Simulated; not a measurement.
# HfSi, r2SCAN: a self-consistent calculation at fixed positions

Program: an electronic-structure code (development build), plane waves with its own PAW datasets. The cell is a known structure type with other elements put in, at an estimated volume, with no exact symmetry. It was generated, and needn't be a real material.

## Input

Lengths are in Å, energies in eV and positions fractional. Keys for the starting density, mixing and convergence are left out.

```yaml
crystal:
  lattice:
    - [-0.00201848, 2.56047855, 2.56207293]
    - [2.56063859, -0.00121329, 2.56126774]
    - [2.5610977, 2.56013247, -0.0016724]
  atoms:
    - { symbol: Hf, position: [0.994499, 0.991578, 0.970203] }
    - { symbol: Si, position: [0.518023, 0.502456, 0.546761] }
kpoints:
  mp_grid: { grid: [6, 6, 6], shift: [0.0, 0.0, 0.0] }
magnetization:
  spin_polarized: false
scf:
  occupations: { method: fermi_dirac }
  lower_state_search: "off"
hamiltonian:
  pseudopotentials: { kind: paw }
  xc: r2scan
basis:
  ecutwfc: 500
```

## Result

- Free energy: -16372.1746 eV per cell, -8186.0873 eV per atom (its zero depends on the PAW datasets)
- Energy extrapolated to zero smearing: -16372.1673 eV per cell
- Valence electrons: 30
- k-points at the start of the run: 112
- Spin: not polarised

Electrons near each atom are the smooth valence density's integral over a sphere (radii in Å: Hf 1.40, Si 1.40). The spheres may overlap, only waves up to 11 Å⁻¹ are summed, and the values aren't ionic charges.

| Atom | Electrons |
|---|---|
| Hf 1 | 24.39 |
| Si 2 | 4.09 |

Long-wave Fourier components of the smooth valence density, as its integral over the cell times exp(-iG·r), in electrons:

| h k l | d, Å | Re | Im |
|---|---|---|---|
| 1 0 0 | 2.959 | 16.1 | 0.73 |
| 0 0 1 | 2.959 | 15.9 | 3.57 |
| 0 1 0 | 2.958 | 16.1 | 0.93 |
| 1 1 1 | 2.956 | 15.6 | 5.20 |
| 1 1 0 | 2.562 | 16.1 | 1.26 |
| 0 1 1 | 2.562 | 15.6 | 3.45 |
| 1 0 1 | 2.561 | 15.6 | 3.11 |
| 1 0 -1 | 1.813 | 10.5 | -1.64 |
| 1 -1 0 | 1.812 | 10.5 | -0.18 |
| 0 1 -1 | 1.812 | 10.5 | -1.45 |
| 2 1 1 | 1.811 | 10.1 | 3.28 |
| 1 2 1 | 1.811 | 10.0 | 3.46 |
| 1 1 2 | 1.811 | 9.48 | 4.79 |
| 1 1 -1 | 1.546 | 8.52 | -0.83 |

This state isn't known to be the ground state.
